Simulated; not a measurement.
# Cu4Pd4Si4, PBE: a self-consistent calculation at fixed positions

Program: an electronic-structure code (development build), plane waves with its own PAW datasets. The cell is a known structure type with other elements put in, then strained and with its atoms displaced. It was generated, and needn't be a real material.

## Input

Lengths are in Å, energies in eV and positions fractional. Keys for the starting density, mixing and convergence are left out.

```yaml
crystal:
  lattice:
    - [5.279914, 0.019406, 0.001567]
    - [0.019264, 5.343182, -0.00833]
    - [-2.108948, -0.017284, 6.046029]
  atoms:
    - { symbol: Cu, position: [0.316829, 0.125142, 0.121856] }
    - { symbol: Cu, position: [0.160815, 0.639279, 0.394783] }
    - { symbol: Cu, position: [0.675338, 0.845074, 0.891255] }
    - { symbol: Cu, position: [0.803592, 0.369971, 0.618164] }
    - { symbol: Pd, position: [0.928315, 0.101875, 0.299837] }
    - { symbol: Pd, position: [0.556373, 0.612397, 0.191211] }
    - { symbol: Pd, position: [0.090729, 0.904201, 0.678678] }
    - { symbol: Pd, position: [0.431258, 0.423001, 0.839675] }
    - { symbol: Si, position: [0.329291, 0.13148, 0.570779] }
    - { symbol: Si, position: [0.181573, 0.632395, 0.942285] }
    - { symbol: Si, position: [0.712731, 0.861435, 0.450124] }
    - { symbol: Si, position: [0.808931, 0.368712, 0.045028] }
kpoints:
  mp_grid: { grid: [4, 4, 3], shift: [0.5, 0.5, 0.5] }
magnetization:
  spin_polarized: false
scf:
  occupations: { method: fermi_dirac }
  lower_state_search: "off"
hamiltonian:
  pseudopotentials: { kind: paw }
  xc: pbe
basis:
  ecutwfc: 420
```

## Result

- Free energy: -56929.4421 eV per cell, -4744.1202 eV per atom (its zero depends on the PAW datasets)
- Energy extrapolated to zero smearing: -56929.3721 eV per cell
- Valence electrons: 164
- k-points at the start of the run: 24
- Spin: not polarised

Electrons near each atom are the smooth valence density's integral over a sphere (radii in Å: Cu 1.40, Pd 1.40, Si 1.40). The spheres may overlap, only waves up to 11 Å⁻¹ are summed, and the values aren't ionic charges.

| Atom | Electrons |
|---|---|
| Cu 1 | 18.33 |
| Cu 2 | 18.41 |
| Cu 3 | 18.44 |
| Cu 4 | 18.33 |
| Pd 5 | 18.00 |
| Pd 6 | 18.15 |
| Pd 7 | 18.22 |
| Pd 8 | 18.36 |
| Si 9 | 4.28 |
| Si 10 | 4.82 |
| Si 11 | 4.67 |
| Si 12 | 4.62 |

Long-wave Fourier components of the smooth valence density, as its integral over the cell times exp(-iG·r), in electrons:

| h k l | d, Å | Re | Im |
|---|---|---|---|
| 0 0 1 | 6.047 | 2.07 | -1.65 |
| 0 1 0 | 5.343 | -1.37 | 5.20 |
| 1 0 0 | 4.986 | -1.38 | -1.09 |
| 1 0 -1 | 4.675 | -27.3 | 1.78 |
| 0 1 -1 | 4.010 | 9.66 | 3.83 |
| 0 1 1 | 3.998 | 6.21 | -4.26 |
| 1 1 0 | 3.656 | 21.1 | -5.37 |
| 1 -1 0 | 3.635 | 18.7 | -2.04 |
| 1 1 -1 | 3.532 | -21.3 | -4.68 |
| 1 -1 -1 | 3.505 | 21.5 | 7.05 |
| 1 0 1 | 3.344 | -50.7 | -1.64 |
| 1 0 -2 | 3.072 | 0.17 | 0.74 |
| 0 0 2 | 3.023 | -18.7 | -0.34 |
| 1 1 1 | 2.838 | -36.1 | 0.12 |

This state isn't known to be the ground state.
